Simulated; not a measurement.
# As2Zr2Be2, r2SCAN: a self-consistent calculation at fixed positions

Program: an electronic-structure code (development build), plane waves with its own PAW datasets. The cell is a known structure type with other elements put in, at an estimated volume, with no exact symmetry. It was generated, and needn't be a real material.

## Input

Lengths are in Å, energies in eV and positions fractional. Keys for the starting density, mixing and convergence are left out.

```yaml
crystal:
  lattice:
    - [3.88773057, -0.0117002, -0.01684753]
    - [-0.0117002, 3.90041823, -0.02473227]
    - [-0.02794749, -0.04102634, 6.48649734]
  atoms:
    - { symbol: As, position: [0.995453, 0.499056, 0.775372] }
    - { symbol: As, position: [0.480981, 0.002754, 0.213106] }
    - { symbol: Zr, position: [0.978506, 0.506581, 0.358102] }
    - { symbol: Zr, position: [0.50024, 0.002872, 0.64061] }
    - { symbol: Be, position: [0.996956, 0.994474, 0.008525] }
    - { symbol: Be, position: [0.491262, 0.495433, 0.00281] }
kpoints:
  mp_grid: { grid: [5, 5, 3], shift: [0.5, 0.5, 0.0] }
magnetization:
  spin_polarized: false
scf:
  occupations: { method: gaussian, width: 0.1385 }
  lower_state_search: "off"
hamiltonian:
  pseudopotentials: { kind: paw }
  xc: r2scan
basis:
  ecutwfc: 500
```

## Result

- Free energy: -18308.1664 eV per cell, -3051.3611 eV per atom (its zero depends on the PAW datasets)
- Energy extrapolated to zero smearing: -18308.1389 eV per cell
- Valence electrons: 58
- k-points at the start of the run: 38
- Spin: not polarised

Electrons near each atom are the smooth valence density's integral over a sphere (radii in Å: As 1.40, Zr 1.40, Be 1.31). The spheres may overlap, only waves up to 11 Å⁻¹ are summed, and the values aren't ionic charges.

| Atom | Electrons |
|---|---|
| As 1 | 14.36 |
| As 2 | 14.41 |
| Zr 3 | 10.03 |
| Zr 4 | 10.01 |
| Be 5 | 1.89 |
| Be 6 | 1.88 |

Long-wave Fourier components of the smooth valence density, as its integral over the cell times exp(-iG·r), in electrons:

| h k l | d, Å | Re | Im |
|---|---|---|---|
| 0 0 1 | 6.486 | -4.46 | 0.03 |
| 0 1 0 | 3.900 | -0.01 | -0.09 |
| 1 0 0 | 3.888 | 0.03 | -0.02 |
| 0 1 -1 | 3.361 | 0.53 | 10.7 |
| 1 0 -1 | 3.347 | 0.19 | -11.6 |
| 0 1 1 | 3.324 | 0.92 | -11.0 |
| 1 0 1 | 3.322 | -1.53 | 9.88 |
| 0 0 2 | 3.243 | -20.6 | -1.55 |
| 1 -1 0 | 2.762 | -28.7 | -2.56 |
| 1 1 0 | 2.745 | -28.6 | -1.63 |
| 1 -1 1 | 2.544 | 1.43 | -0.02 |
| 1 1 -1 | 2.542 | 4.05 | 0.18 |
| 1 -1 -1 | 2.538 | 4.57 | 0.50 |
| 1 1 1 | 2.514 | 1.92 | -0.18 |

This state isn't known to be the ground state.
